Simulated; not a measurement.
# Tm2As4Cu2, a composed functional: a self-consistent calculation at fixed positions

Program: an electronic-structure code (development build), plane waves with its own PAW datasets. The cell is a slab in vacuum. It was generated, and needn't be a real material.

## Input

Lengths are in Å, energies in eV and positions fractional. Keys for the starting density, mixing and convergence are left out.

```yaml
crystal:
  lattice:
    - [9.921913, 0.0, 0.0]
    - [0.01912, -3.91866, 0.0]
    - [0.0, 0.0, 11.674678]
  atoms:
    - { symbol: Tm, position: [0.221598, 0.240693, 0.092356] }
    - { symbol: Tm, position: [0.759428, 0.711251, 0.243021] }
    - { symbol: As, position: [0.984342, 0.25004, 0.245134] }
    - { symbol: As, position: [0.013172, 0.785589, 0.094287] }
    - { symbol: As, position: [0.339735, 0.731952, 0.242067] }
    - { symbol: As, position: [0.675314, 0.261041, 0.070971] }
    - { symbol: Cu, position: [0.498649, 0.288986, 0.253275] }
    - { symbol: Cu, position: [0.497763, 0.718089, 0.08146] }
kpoints:
  mp_grid: { grid: [2, 5, 1], shift: [0.5, 0.5, 0.0] }
magnetization:
  spin_polarized: false
scf:
  occupations: { method: fermi_dirac, width: 0.1074 }
  lower_state_search: standard
hamiltonian:
  pseudopotentials: { kind: paw }
  xc: { exchange: r2scan, correlation: pbe }
basis:
  ecutwfc: 500
```

## Result

- Free energy: -58556.8278 eV per cell, -7319.6035 eV per atom (its zero depends on the PAW datasets)
- Energy extrapolated to zero smearing: -58556.4919 eV per cell
- Valence electrons: 144
- k-points at the start of the run: 5
- Spin: not polarised

Electrons near each atom are the smooth valence density's integral over a sphere (radii in Å: Tm 1.40, As 1.40, Cu 1.40). The spheres may overlap, only waves up to 11 Å⁻¹ are summed, and the values aren't ionic charges.

| Atom | Electrons |
|---|---|
| Tm 1 | 20.86 |
| Tm 2 | 20.83 |
| As 3 | 13.99 |
| As 4 | 14.03 |
| As 5 | 14.09 |
| As 6 | 13.95 |
| Cu 7 | 18.40 |
| Cu 8 | 18.39 |

Long-wave Fourier components of the smooth valence density, as the integral over the cell of the density times exp(-iG·r), in electrons:

| h k l | d, Å | Re | Im |
|---|---|---|---|
| 0 0 1 | 11.675 | 61.8 | -106 |
| 1 0 0 | 9.922 | -17.3 | 0.79 |
| 1 0 1 | 7.560 | -2.83 | 5.55 |
| 1 0 -1 | 7.560 | -9.85 | -18.8 |
| 0 0 2 | 5.837 | -33.9 | -59.8 |
| 1 0 2 | 5.031 | -5.42 | -7.36 |
| 1 0 -2 | 5.031 | 12.8 | -13.9 |
| 2 0 0 | 4.961 | 8.75 | -2.10 |
| 2 0 1 | 4.566 | 9.43 | -21.9 |
| 2 0 -1 | 4.566 | -5.09 | -8.32 |
| 0 1 0 | 3.919 | -9.95 | -0.67 |
| 0 0 3 | 3.892 | -6.64 | 0.46 |
| 2 0 2 | 3.780 | -15.8 | -24.9 |
| 2 0 -2 | 3.780 | 10.0 | -22.3 |

This state isn't known to be the ground state. Spin polarisation was switched off, and a magnetic state may lie much lower.
